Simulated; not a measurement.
# Cs3GaF6, r2SCAN: a self-consistent calculation at fixed positions

Program: an electronic-structure code (development build), plane waves with its own PAW datasets. The cell matches entry 7713196 of the Crystallography Open Database, at 1.032 times its volume per atom.

## Input

Lengths are in Å, energies in eV and positions fractional. Keys for the starting density, mixing and convergence are left out.

```yaml
crystal:
  lattice:
    - [0.0, 4.773165, 4.773165]
    - [4.773165, 0.0, 4.773165]
    - [4.773165, 4.773165, 0.0]
  atoms:
    - { symbol: Cs, position: [0.75, 0.75, 0.75] }
    - { symbol: Cs, position: [0.25, 0.25, 0.25] }
    - { symbol: Cs, position: [0.0, 0.0, 0.0] }
    - { symbol: Ga, position: [0.5, 0.5, 0.5] }
    - { symbol: F, position: [0.2965, 0.7035, 0.7035] }
    - { symbol: F, position: [0.7035, 0.2965, 0.7035] }
    - { symbol: F, position: [0.7035, 0.2965, 0.2965] }
    - { symbol: F, position: [0.2965, 0.7035, 0.2965] }
    - { symbol: F, position: [0.7035, 0.7035, 0.2965] }
    - { symbol: F, position: [0.2965, 0.2965, 0.7035] }
kpoints:
  mp_grid: { grid: [3, 3, 3], shift: [0.0, 0.0, 0.0] }
magnetization:
  spin_polarized: false
scf:
  occupations: { method: fermi_dirac }
  lower_state_search: "off"
hamiltonian:
  pseudopotentials: { kind: paw }
  xc: r2scan
basis:
  ecutwfc: 500
```

## Result

- Free energy: -25719.4441 eV per cell, -2571.9444 eV per atom (its zero depends on the PAW datasets)
- Energy extrapolated to zero smearing: -25719.4441 eV per cell
- Valence electrons: 82
- k-points at the start of the run: 4
- Spin: not polarised

Electrons near each atom are the smooth valence density's integral over a sphere (radii in Å: Cs 1.40, Ga 1.40, F 0.96). The spheres may overlap, only waves up to 11 Å⁻¹ are summed, and the values aren't ionic charges.

| Atom | Electrons |
|---|---|
| Cs 1 | 6.64 |
| Cs 2 | 6.64 |
| Cs 3 | 6.73 |
| Ga 4 | 12.82 |
| F 5 | 6.73 |
| F 6 | 6.73 |
| F 7 | 6.73 |
| F 8 | 6.73 |
| F 9 | 6.73 |
| F 10 | 6.73 |

Long-wave Fourier components of the smooth valence density, as its integral over the cell times exp(-iG·r), in electrons:

| h k l | d, Å | Re | Im |
|---|---|---|---|
| 0 0 1 | 5.512 | -16.4 | 0.00 |
| 0 1 0 | 5.512 | -16.4 | 0.00 |
| 1 0 0 | 5.512 | -16.4 | 0.00 |
| 1 1 1 | 5.512 | -16.4 | 0.00 |
| 0 1 1 | 4.773 | 20.4 | 0.00 |
| 1 0 1 | 4.773 | 20.4 | 0.00 |
| 1 1 0 | 4.773 | 20.4 | 0.00 |
| 0 1 -1 | 3.375 | 12.6 | 0.00 |
| 1 0 -1 | 3.375 | 12.6 | 0.00 |
| 1 1 2 | 3.375 | 12.6 | 0.00 |
| 1 2 1 | 3.375 | 12.6 | 0.00 |
| 1 -1 0 | 3.375 | 12.6 | 0.00 |
| 2 1 1 | 3.375 | 12.6 | 0.00 |
| 0 1 2 | 2.878 | -3.85 | 0.00 |

This state isn't known to be the ground state.
